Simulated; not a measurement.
# Rh4Sr2Sn, a composed functional: a self-consistent calculation at fixed positions

Program: an electronic-structure code (development build), plane waves with its own PAW datasets. The cell is a known structure type with other elements put in, then strained and with its atoms displaced. It was generated, and needn't be a real material.

## Input

Lengths are in Å, energies in eV and positions fractional. Keys for the starting density, mixing and convergence are left out.

```yaml
crystal:
  lattice:
    - [0.023104, 4.47532, 0.017111]
    - [4.390154, 0.023104, 0.028558]
    - [2.16231, 2.222658, -6.936505]
  atoms:
    - { symbol: Rh, position: [0.097342, 0.115217, 0.705288] }
    - { symbol: Rh, position: [0.80123, 0.840903, 0.320791] }
    - { symbol: Sr, position: [0.437961, 0.382011, 0.291227] }
    - { symbol: Sr, position: [0.629568, 0.713073, 0.689656] }
    - { symbol: Rh, position: [0.997814, 0.519602, 0.974376] }
    - { symbol: Rh, position: [0.497197, 0.026134, 0.972127] }
    - { symbol: Sn, position: [0.985033, 0.992293, 0.018391] }
kpoints:
  mp_grid: { grid: [3, 3, 2], shift: [0, 0, 0] }
magnetization:
  spin_polarized: false
scf:
  occupations: { method: methfessel_paxton, width: 0.1815 }
hamiltonian:
  pseudopotentials: { kind: paw }
  xc: { preset: r2scan0, exx: 0.222 }
basis:
  ecutwfc: 500
```

## Result

The hybrid ran on the mesh above. Its free energy and density were then corrected to a 4×4×3 mesh, by adding the change that an r2SCAN run showed between the two meshes.

- Free energy: -38797.7371 eV per cell, -5542.5339 eV per atom (its zero depends on the PAW datasets)
- Valence electrons: 102
- k-points at the start of the run: 10
- Spin: not polarised

Electrons near each atom are the smooth valence density's integral over a sphere (radii in Å: Rh 1.40, Sr 1.40, Sn 1.40). The spheres may overlap, only waves up to 11 Å⁻¹ are summed, and the values aren't ionic charges.

| Atom | Electrons |
|---|---|
| Rh 1 | 16.66 |
| Rh 2 | 16.80 |
| Sr 3 | 8.19 |
| Sr 4 | 8.28 |
| Rh 5 | 16.90 |
| Rh 6 | 16.81 |
| Sn 7 | 14.35 |

Long-wave Fourier components of the smooth valence density, as its integral over the cell times exp(-iG·r), in electrons:

| h k l | d, Å | Re | Im |
|---|---|---|---|
| 0 0 1 | 6.959 | 26.8 | 4.37 |
| 1 0 0 | 4.270 | 15.2 | 8.28 |
| 1 0 1 | 4.251 | 21.0 | 3.46 |
| 0 1 0 | 4.202 | 21.3 | 4.34 |
| 0 1 1 | 4.171 | 14.8 | 1.62 |
| 0 0 2 | 3.479 | 4.97 | 7.80 |
| 1 0 -1 | 3.233 | -4.20 | -8.87 |
| 0 1 -1 | 3.209 | -3.60 | -7.31 |
| 1 0 2 | 3.209 | -3.55 | -5.90 |
| 0 1 2 | 3.168 | -5.19 | -2.69 |
| 1 1 1 | 3.150 | 15.3 | 3.38 |
| 1 -1 0 | 3.118 | 17.0 | 1.59 |
| 1 1 0 | 2.885 | -17.6 | 2.05 |
| 1 1 2 | 2.854 | -26.3 | -6.11 |

This state isn't known to be the ground state.
